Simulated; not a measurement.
# AlPCu2Hf2, PBE: a self-consistent calculation at fixed positions

Program: an electronic-structure code (development build), plane waves with its own PAW datasets. The cell is a crystal's, with a point defect. It was generated, and needn't be a real material.

## Input

Lengths are in Å, energies in eV and positions fractional. Keys for the starting density, mixing and convergence are left out.

```yaml
crystal:
  lattice:
    - [5.487617, 3.45362, -0.036934]
    - [-1.789111, 3.384174, 0.002373]
    - [1.817385, 3.404942, 5.937855]
  atoms:
    - { symbol: Al, position: [0.051025, 0.425798, 0.210146] }
    - { symbol: P, position: [0.523384, 0.834621, 0.257813] }
    - { symbol: Cu, position: [0.346717, 0.641746, 0.634044] }
    - { symbol: Cu, position: [0.866583, 0.170268, 0.616188] }
    - { symbol: Hf, position: [0.97826, 0.995712, 0.999337] }
    - { symbol: Hf, position: [0.486906, 0.477316, 0.013351] }
kpoints:
  mp_grid: { grid: [3, 5, 3], shift: [0.0, 0.0, 0.5] }
magnetization:
  spin_polarized: false
scf:
  occupations: { method: fermi_dirac }
  lower_state_search: "off"
hamiltonian:
  pseudopotentials: { kind: paw }
  xc: pbe
basis:
  ecutwfc: 420
```

## Result

- Free energy: -45982.1584 eV per cell, -7663.6931 eV per atom (its zero depends on the PAW datasets)
- Energy extrapolated to zero smearing: -45982.0808 eV per cell
- Valence electrons: 98
- k-points at the start of the run: 23
- Spin: not polarised

Electrons near each atom are the smooth valence density's integral over a sphere (radii in Å: Al 1.40, P 1.39, Cu 1.40, Hf 1.40). The spheres may overlap, only waves up to 11 Å⁻¹ are summed, and the values aren't ionic charges.

| Atom | Electrons |
|---|---|
| Al 1 | 2.43 |
| P 2 | 4.67 |
| Cu 3 | 18.28 |
| Cu 4 | 18.17 |
| Hf 5 | 23.91 |
| Hf 6 | 23.86 |

Long-wave Fourier components of the smooth valence density, as its integral over the cell times exp(-iG·r), in electrons:

| h k l | d, Å | Re | Im |
|---|---|---|---|
| 0 0 1 | 5.955 | 21.4 | 17.1 |
| 1 0 0 | 5.710 | -0.32 | -0.20 |
| 1 0 1 | 5.655 | 0.38 | 5.24 |
| 0 1 1 | 3.637 | 2.53 | -1.37 |
| 0 1 0 | 3.633 | -1.78 | -1.99 |
| 1 1 1 | 3.401 | 15.0 | 31.3 |
| 1 0 -1 | 3.401 | -3.18 | -2.76 |
| 1 0 2 | 3.366 | 2.32 | 4.72 |
| 2 0 1 | 3.233 | 18.6 | -21.6 |
| 1 -1 0 | 3.184 | 25.3 | 31.6 |
| 0 0 2 | 2.977 | 32.1 | -31.9 |
| 1 1 0 | 2.959 | 60.5 | 3.17 |
| 1 1 2 | 2.948 | 33.1 | -23.3 |
| 2 0 0 | 2.855 | 27.9 | 34.0 |

This state isn't known to be the ground state.
